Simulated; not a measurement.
# In4Y2Mo4, a composed functional: a self-consistent calculation at fixed positions

Program: an electronic-structure code (development build), plane waves with its own PAW datasets. The cell is a known structure type with other elements put in, at an estimated volume. It was generated, and needn't be a real material.

## Input

Lengths are in Å, energies in eV and positions fractional. Keys for the starting density, mixing and convergence are left out.

```yaml
crystal:
  lattice:
    - [2.02051058, 3.49962415, 0.0]
    - [-2.02051058, 3.49962415, 0.0]
    - [0.0, 0.0, 17.33288117]
  atoms:
    - { symbol: In, position: [0.33333, 0.33334, 0.1736] }
    - { symbol: In, position: [0.66667, 0.66666, 0.6736] }
    - { symbol: In, position: [0.33333, 0.33334, 0.3264] }
    - { symbol: In, position: [0.66667, 0.66666, 0.8264] }
    - { symbol: "Y", position: [0.0, 0.0, 0.0] }
    - { symbol: "Y", position: [0.0, 0.0, 0.5] }
    - { symbol: Mo, position: [0.33333, 0.33334, 0.60916] }
    - { symbol: Mo, position: [0.66667, 0.66666, 0.10916] }
    - { symbol: Mo, position: [0.33333, 0.33334, 0.89084] }
    - { symbol: Mo, position: [0.66667, 0.66666, 0.39084] }
kpoints:
  mp_grid: { grid: [5, 5, 1], shift: [0.0, 0.0, 0.0] }
magnetization:
  spin_polarized: false
scf:
  occupations: { method: fermi_dirac }
  lower_state_search: "off"
hamiltonian:
  pseudopotentials: { kind: paw }
  xc: { exchange: r2scan, correlation: pbe }
basis:
  ecutwfc: 500
```

## Result

- Free energy: -50018.3161 eV per cell, -5001.8316 eV per atom (its zero depends on the PAW datasets)
- Energy extrapolated to zero smearing: -50018.0982 eV per cell
- Valence electrons: 130
- k-points at the start of the run: 5
- Spin: not polarised

Electrons near each atom are the smooth valence density's integral over a sphere (radii in Å: In 1.40, Y 1.40, Mo 1.40). The spheres may overlap, only waves up to 11 Å⁻¹ are summed, and the values aren't ionic charges.

| Atom | Electrons |
|---|---|
| In 1 | 11.78 |
| In 2 | 11.78 |
| In 3 | 11.78 |
| In 4 | 11.78 |
| Y 5 | 8.96 |
| Y 6 | 8.96 |
| Mo 7 | 12.67 |
| Mo 8 | 12.67 |
| Mo 9 | 12.67 |
| Mo 10 | 12.67 |

Long-wave Fourier components of the smooth valence density, as its integral over the cell times exp(-iG·r), in electrons:

| h k l | d, Å | Re | Im |
|---|---|---|---|
| 0 0 2 | 8.666 | 2.36 | 0.00 |
| 0 0 4 | 4.333 | -36.7 | 0.00 |
| 0 1 0 | 3.500 | -22.5 | 0.00 |
| 1 0 0 | 3.500 | -22.5 | 0.00 |
| 1 1 0 | 3.500 | -22.5 | 0.00 |
| 0 1 1 | 3.430 | -6.63 | 0.00 |
| 0 1 -1 | 3.430 | 6.63 | 0.00 |
| 1 0 1 | 3.430 | -6.63 | 0.00 |
| 1 0 -1 | 3.430 | 6.63 | 0.00 |
| 1 1 1 | 3.430 | 6.63 | 0.00 |
| 1 1 -1 | 3.430 | -6.63 | 0.00 |
| 0 1 2 | 3.245 | 17.2 | 0.00 |
| 0 1 -2 | 3.245 | 17.2 | 0.00 |
| 1 0 2 | 3.245 | 17.2 | 0.00 |

This state isn't known to be the ground state.
